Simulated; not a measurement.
# Ba4I3F4, PBE: a self-consistent calculation at fixed positions

Program: an electronic-structure code (development build), plane waves with its own PAW datasets. The cell is a crystal's, with a point defect. It was generated, and needn't be a real material.

## Input

Lengths are in Å, energies in eV and positions fractional. Keys for the starting density, mixing and convergence are left out.

```yaml
crystal:
  lattice:
    - [9.362162, 0.067051, 0.030431]
    - [0.033525, 4.601159, -0.022465]
    - [0.026031, -0.038432, 7.88526]
  atoms:
    - { symbol: Ba, position: [0.133427, 0.248179, 0.185593] }
    - { symbol: Ba, position: [0.6296, 0.256352, 0.177277] }
    - { symbol: Ba, position: [0.371703, 0.751772, 0.818137] }
    - { symbol: Ba, position: [0.877377, 0.760526, 0.835221] }
    - { symbol: I, position: [0.124093, 0.254253, 0.643513] }
    - { symbol: I, position: [0.614189, 0.265207, 0.648634] }
    - { symbol: I, position: [0.874823, 0.749613, 0.363524] }
    - { symbol: F, position: [0.361806, 0.271357, 0.990931] }
    - { symbol: F, position: [0.862204, 0.248012, 0.992726] }
    - { symbol: F, position: [0.120428, 0.741584, 0.998794] }
    - { symbol: F, position: [0.617933, 0.7604, 0.997923] }
kpoints:
  mp_grid: { grid: [2, 4, 3], shift: [0.5, 0.5, 0.5] }
magnetization:
  spin_polarized: false
scf:
  occupations: { method: fermi_dirac }
  lower_state_search: "off"
hamiltonian:
  pseudopotentials: { kind: paw }
  xc: pbe
basis:
  ecutwfc: 420
```

## Result

- Free energy: -49590.4914 eV per cell, -4508.2265 eV per atom (its zero depends on the PAW datasets)
- Energy extrapolated to zero smearing: -49590.4377 eV per cell
- Valence electrons: 119
- k-points at the start of the run: 12
- Spin: not polarised

Electrons near each atom are the smooth valence density's integral over a sphere (radii in Å: Ba 1.40, I 1.40, F 0.96). The spheres may overlap, only waves up to 11 Å⁻¹ are summed, and the values aren't ionic charges.

| Atom | Electrons |
|---|---|
| Ba 1 | 7.32 |
| Ba 2 | 7.32 |
| Ba 3 | 7.35 |
| Ba 4 | 7.35 |
| I 5 | 15.17 |
| I 6 | 15.16 |
| I 7 | 15.16 |
| F 8 | 6.69 |
| F 9 | 6.70 |
| F 10 | 6.69 |
| F 11 | 6.69 |

Long-wave Fourier components of the smooth valence density, as its integral over the cell times exp(-iG·r), in electrons:

| h k l | d, Å | Re | Im |
|---|---|---|---|
| 1 0 0 | 9.361 | 10.6 | 10.1 |
| 0 0 1 | 7.885 | 12.4 | 13.5 |
| 1 0 1 | 6.051 | 1.98 | -14.4 |
| 1 0 -1 | 6.011 | -14.9 | 3.10 |
| 2 0 0 | 4.681 | -0.26 | -13.4 |
| 0 1 0 | 4.601 | -2.09 | -13.2 |
| 1 1 0 | 4.153 | -8.33 | 10.2 |
| 1 -1 0 | 4.106 | 10.5 | -8.88 |
| 2 0 1 | 4.037 | 7.68 | 9.40 |
| 2 0 -1 | 4.013 | -12.8 | 5.14 |
| 0 1 -1 | 3.991 | -10.9 | 8.23 |
| 0 1 1 | 3.957 | 11.7 | 6.66 |
| 0 0 2 | 3.942 | 3.95 | -9.39 |
| 1 1 -1 | 3.683 | 0.00 | -10.5 |

This state isn't known to be the ground state.
